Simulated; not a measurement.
# FeGa8Pr2, BLYP: a self-consistent calculation at fixed positions

Program: an electronic-structure code (development build), plane waves with its own PAW datasets. The cell is a known structure type with other elements put in, at an estimated volume. It was generated, and needn't be a real material.

## Input

Lengths are in Å, energies in eV and positions fractional. Keys for the starting density, mixing and convergence are left out.

```yaml
crystal:
  lattice:
    - [4.243079, 0.0, 0.0]
    - [0.0, 4.243079, 0.0]
    - [0.0, 0.0, 11.111386]
  atoms:
    - { symbol: Fe, position: [0.0, 0.0, 0.0] }
    - { symbol: Ga, position: [0.0, 0.5, 0.1085] }
    - { symbol: Ga, position: [0.5, 0.0, 0.1085] }
    - { symbol: Ga, position: [0.0, 0.5, 0.8915] }
    - { symbol: Ga, position: [0.5, 0.0, 0.8915] }
    - { symbol: Ga, position: [0.5, 0.5, 0.283] }
    - { symbol: Ga, position: [0.5, 0.5, 0.717] }
    - { symbol: Pr, position: [0.0, 0.0, 0.315] }
    - { symbol: Pr, position: [0.0, 0.0, 0.685] }
    - { symbol: Ga, position: [0.0, 0.5, 0.5] }
    - { symbol: Ga, position: [0.5, 0.0, 0.5] }
kpoints:
  mp_grid: { grid: [4, 4, 2], shift: [0.0, 0.0, 0.0] }
magnetization:
  spin_polarized: false
scf:
  occupations: { method: gaussian, width: 0.129 }
  lower_state_search: "off"
hamiltonian:
  pseudopotentials: { kind: paw }
  xc: blyp
basis:
  ecutwfc: 420
```

## Result

- Free energy: -48741.1077 eV per cell, -4431.0098 eV per atom (its zero depends on the PAW datasets)
- Energy extrapolated to zero smearing: -48741.0164 eV per cell
- Valence electrons: 146
- k-points at the start of the run: 12
- Spin: not polarised

Electrons near each atom are the smooth valence density's integral over a sphere (radii in Å: Fe 1.40, Ga 1.40, Pr 1.40). The spheres may overlap, only waves up to 11 Å⁻¹ are summed, and the values aren't ionic charges.

| Atom | Electrons |
|---|---|
| Fe 1 | 16.24 |
| Ga 2 | 12.26 |
| Ga 3 | 12.26 |
| Ga 4 | 12.26 |
| Ga 5 | 12.26 |
| Ga 6 | 12.07 |
| Ga 7 | 12.07 |
| Pr 8 | 10.58 |
| Pr 9 | 10.58 |
| Ga 10 | 12.06 |
| Ga 11 | 12.06 |

Long-wave Fourier components of the smooth valence density, as its integral over the cell times exp(-iG·r), in electrons:

| h k l | d, Å | Re | Im |
|---|---|---|---|
| 0 0 1 | 11.111 | 14.7 | 0.00 |
| 0 0 2 | 5.556 | 12.3 | 0.00 |
| 0 1 0 | 4.243 | 8.85 | 0.00 |
| 1 0 0 | 4.243 | 8.85 | 0.00 |
| 0 1 1 | 3.964 | 11.3 | 0.00 |
| 0 1 -1 | 3.964 | 11.3 | 0.00 |
| 1 0 1 | 3.964 | 11.3 | 0.00 |
| 1 0 -1 | 3.964 | 11.3 | 0.00 |
| 0 0 3 | 3.704 | -0.29 | 0.00 |
| 0 1 2 | 3.372 | 21.2 | 0.00 |
| 0 1 -2 | 3.372 | 21.2 | 0.00 |
| 1 0 2 | 3.372 | 21.2 | 0.00 |
| 1 0 -2 | 3.372 | 21.2 | 0.00 |
| 1 1 0 | 3.000 | -13.9 | 0.00 |

This state isn't known to be the ground state.
